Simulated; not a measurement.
# Pd4Tb4Mg4, PBE: a self-consistent calculation at fixed positions

Program: an electronic-structure code (development build), plane waves with its own PAW datasets. The cell is a known structure type with other elements put in, then strained and with its atoms displaced. It was generated, and needn't be a real material.

## Input

Lengths are in Å, energies in eV and positions fractional. Keys for the starting density, mixing and convergence are left out.

```yaml
crystal:
  lattice:
    - [7.413215, -0.066653, 0.016783]
    - [-0.039375, 4.406817, 0.001091]
    - [0.019652, 0.002162, 8.551697]
  atoms:
    - { symbol: Pd, position: [0.260963, 0.236431, 0.365374] }
    - { symbol: Pd, position: [0.227671, 0.74321, 0.86243] }
    - { symbol: Pd, position: [0.764335, 0.274086, 0.134758] }
    - { symbol: Pd, position: [0.743155, 0.752423, 0.623733] }
    - { symbol: Tb, position: [0.031743, 0.246737, 0.667056] }
    - { symbol: Tb, position: [0.466534, 0.742243, 0.176137] }
    - { symbol: Tb, position: [0.52191, 0.239809, 0.820859] }
    - { symbol: Tb, position: [0.964289, 0.748247, 0.327001] }
    - { symbol: Mg, position: [0.13425, 0.247873, 0.054188] }
    - { symbol: Mg, position: [0.363563, 0.753109, 0.567181] }
    - { symbol: Mg, position: [0.640205, 0.242721, 0.430567] }
    - { symbol: Mg, position: [0.86724, 0.735623, 0.931791] }
kpoints:
  mp_grid: { grid: [3, 4, 2], shift: [0.5, 0.0, 0.0] }
magnetization:
  spin_polarized: false
scf:
  occupations: { method: fermi_dirac }
  lower_state_search: "off"
hamiltonian:
  pseudopotentials: { kind: paw }
  xc: pbe
basis:
  ecutwfc: 420
```

## Result

- Free energy: -75349.3396 eV per cell, -6279.1116 eV per atom (its zero depends on the PAW datasets)
- Energy extrapolated to zero smearing: -75347.5977 eV per cell
- Valence electrons: 188
- k-points at the start of the run: 14
- Spin: not polarised

Electrons near each atom are the smooth valence density's integral over a sphere (radii in Å: Pd 1.40, Tb 1.40, Mg 1.40). The spheres may overlap, only waves up to 11 Å⁻¹ are summed, and the values aren't ionic charges.

| Atom | Electrons |
|---|---|
| Pd 1 | 17.26 |
| Pd 2 | 17.30 |
| Pd 3 | 17.28 |
| Pd 4 | 17.27 |
| Tb 5 | 16.83 |
| Tb 6 | 16.81 |
| Tb 7 | 16.80 |
| Tb 8 | 16.83 |
| Mg 9 | 9.00 |
| Mg 10 | 9.01 |
| Mg 11 | 9.02 |
| Mg 12 | 9.00 |

Long-wave Fourier components of the smooth valence density, as its integral over the cell times exp(-iG·r), in electrons:

| h k l | d, Å | Re | Im |
|---|---|---|---|
| 0 0 1 | 8.552 | -2.28 | -0.13 |
| 1 0 0 | 7.412 | 2.18 | -0.61 |
| 1 0 1 | 5.614 | -1.67 | -0.56 |
| 1 0 -1 | 5.588 | -6.57 | -2.46 |
| 0 1 0 | 4.406 | -1.11 | 0.19 |
| 0 0 2 | 4.276 | -16.5 | 0.09 |
| 0 1 1 | 3.918 | -8.27 | 1.28 |
| 0 1 -1 | 3.916 | 0.78 | -2.21 |
| 1 -1 0 | 3.818 | -0.22 | -3.75 |
| 1 1 0 | 3.758 | -2.12 | -1.69 |
| 1 0 2 | 3.711 | 30.6 | 2.29 |
| 2 0 0 | 3.706 | -7.79 | 1.89 |
| 1 0 -2 | 3.696 | -25.2 | 1.05 |
| 1 -1 1 | 3.489 | -19.5 | -2.11 |

This state isn't known to be the ground state.
